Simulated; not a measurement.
# SnMoO3, LDA with spin-orbit coupling: a self-consistent calculation at fixed positions

Program: an electronic-structure code (development build), plane waves with its own PAW datasets. The cell is a known structure type with other elements put in, at an estimated volume. It was generated, and needn't be a real material.

## Input

Lengths are in Å, energies in eV and positions fractional. Keys for the starting density, mixing and convergence are left out.

```yaml
crystal:
  lattice:
    - [3.859045, 0.0, 0.0]
    - [0.0, 3.859045, 0.0]
    - [0.0, 0.0, 3.859045]
  atoms:
    - { symbol: Sn, position: [0.0, 0.0, 0.0] }
    - { symbol: Mo, position: [0.5, 0.5, 0.5], spin: 2, spin_axis: [-0.9573, 0.27692, 0.08306] }
    - { symbol: O, position: [0.0, 0.5, 0.5] }
    - { symbol: O, position: [0.5, 0.0, 0.5] }
    - { symbol: O, position: [0.5, 0.5, 0.0] }
kpoints:
  mp_grid: { grid: [5, 5, 5], shift: [0.5, 0.5, 0.5] }
magnetization:
  noncollinear: true
  spin_orbit: true
scf:
  occupations: { method: fermi_dirac }
hamiltonian:
  pseudopotentials: { kind: paw_fr }
  xc: lda
basis:
  ecutwfc: 420
```

## Result

- Free energy: -12391.2743 eV per cell, -2478.2549 eV per atom (its zero depends on the PAW datasets)
- Energy extrapolated to zero smearing: -12391.2113 eV per cell
- Valence electrons: 46
- k-points at the start of the run: 63
- Spin: spinor wavefunctions
- Total spin moment of the cell: about (0.0, 0.0, 0.0) μB

Electrons near each atom are the smooth valence density's integral over a sphere (radii in Å: Sn 1.40, Mo 1.40, O 0.95). The spheres may overlap, only waves up to 11 Å⁻¹ are summed, and the values aren't ionic charges. The spin moments are the program's own, under a smooth weight round each atom that overlaps its neighbours', so an atom can show some of a neighbour's spin and they needn't add up to the total.

| Atom | Electrons | Spin moment (x, y, z), μB |
|---|---|---|
| Sn 1 | 12.01 | 0.00, 0.00, 0.00 |
| Mo 2 | 13.93 | -0.01, 0.00, 0.00 |
| O 3 | 5.77 | 0.00, 0.00, 0.00 |
| O 4 | 5.77 | 0.00, 0.00, 0.00 |
| O 5 | 5.77 | 0.00, 0.00, 0.00 |

Long-wave Fourier components of the smooth valence density, as its integral over the cell times exp(-iG·r), in electrons:

| h k l | d, Å | Re | Im |
|---|---|---|---|
| 0 0 1 | 3.859 | -4.76 | 0.00 |
| 0 1 0 | 3.859 | -4.76 | 0.00 |
| 1 0 0 | 3.859 | -4.76 | 0.00 |
| 0 1 1 | 2.729 | 10.2 | 0.00 |
| 0 1 -1 | 2.729 | 10.2 | 0.00 |
| 1 0 1 | 2.729 | 10.2 | 0.00 |
| 1 0 -1 | 2.729 | 10.2 | 0.00 |
| 1 1 0 | 2.729 | 10.2 | 0.00 |
| 1 -1 0 | 2.729 | 10.2 | 0.00 |
| 1 1 1 | 2.228 | 11.1 | 0.00 |
| 1 1 -1 | 2.228 | 11.1 | 0.00 |
| 1 -1 1 | 2.228 | 11.1 | 0.00 |
| 1 -1 -1 | 2.228 | 11.1 | 0.00 |
| 0 0 2 | 1.929 | 17.6 | 0.00 |

This state isn't known to be the ground state.
